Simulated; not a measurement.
# Ga8Sc4, PBE: a self-consistent calculation at fixed positions

Program: an electronic-structure code (development build), plane waves with its own PAW datasets. The cell is a slab in vacuum. It was generated, and needn't be a real material.

## Input

Lengths are in Å, energies in eV and positions fractional. Keys for the starting density, mixing and convergence are left out.

```yaml
crystal:
  lattice:
    - [4.216931, 0.0, 0.0]
    - [-2.201602, 6.737542, 0.0]
    - [0.0, 0.0, 23.79696078]
  atoms:
    - { symbol: Ga, position: [0.190068, 0.400983, 0.37212671] }
    - { symbol: Ga, position: [0.160347, 0.389962, 0.5567209] }
    - { symbol: Ga, position: [0.790905, 0.606582, 0.36626865] }
    - { symbol: Ga, position: [0.75733, 0.563556, 0.54408416] }
    - { symbol: Sc, position: [0.337, 0.716699, 0.46325616] }
    - { symbol: Sc, position: [0.383112, 0.651571, 0.64281153] }
    - { symbol: Sc, position: [0.664463, 0.276665, 0.44545223] }
    - { symbol: Sc, position: [0.578386, 0.23815, 0.63216549] }
    - { symbol: Ga, position: [0.552729, 0.970022, 0.35718847] }
    - { symbol: Ga, position: [0.521576, 0.978458, 0.53899045] }
    - { symbol: Ga, position: [0.009532, 0.021251, 0.45624101] }
    - { symbol: Ga, position: [0.967682, 0.965009, 0.63257849] }
kpoints:
  mp_grid: { grid: [5, 3, 1], shift: [0.5, 0.5, 0.0] }
magnetization:
  spin_polarized: false
scf:
  occupations: { method: fermi_dirac }
  lower_state_search: "off"
hamiltonian:
  pseudopotentials: { kind: paw }
  xc: pbe
efield:
  axis: 3
  dipole_correction: true
basis:
  ecutwfc: 420
```

## Result

- Free energy: -38807.1045 eV per cell, -3233.9254 eV per atom (its zero depends on the PAW datasets)
- Energy extrapolated to zero smearing: -38806.9174 eV per cell
- Valence electrons: 148
- k-points at the start of the run: 8
- Spin: not polarised

Electrons near each atom are the smooth valence density's integral over a sphere (radii in Å: Ga 1.40, Sc 1.40). The spheres may overlap, only waves up to 11 Å⁻¹ are summed, and the values aren't ionic charges.

| Atom | Electrons |
|---|---|
| Ga 1 | 11.99 |
| Ga 2 | 12.13 |
| Ga 3 | 11.92 |
| Ga 4 | 12.10 |
| Sc 5 | 9.53 |
| Sc 6 | 9.36 |
| Sc 7 | 9.54 |
| Sc 8 | 9.44 |
| Ga 9 | 11.64 |
| Ga 10 | 11.98 |
| Ga 11 | 11.97 |
| Ga 12 | 11.92 |

Long-wave Fourier components of the smooth valence density, as its integral over the cell times exp(-iG·r), in electrons:

| h k l | d, Å | Re | Im |
|---|---|---|---|
| 0 0 1 | 23.797 | -119 | -1.41 |
| 0 0 2 | 11.899 | 50.7 | 1.26 |
| 0 0 3 | 7.932 | 12.3 | 1.30 |
| 0 1 0 | 6.737 | -0.60 | 0.47 |
| 0 1 1 | 6.483 | 1.38 | 4.85 |
| 0 1 -1 | 6.483 | -0.27 | -3.39 |
| 0 0 4 | 5.949 | -36.3 | -5.45 |
| 0 1 2 | 5.863 | -1.00 | -6.69 |
| 0 1 -2 | 5.863 | 0.98 | 1.22 |
| 0 1 3 | 5.135 | -1.49 | -0.07 |
| 0 1 -3 | 5.135 | -2.05 | 4.76 |
| 0 0 5 | 4.759 | 19.5 | 8.79 |
| 0 1 4 | 4.460 | 5.70 | 15.1 |
| 0 1 -4 | 4.460 | 3.73 | -11.2 |

This state isn't known to be the ground state.
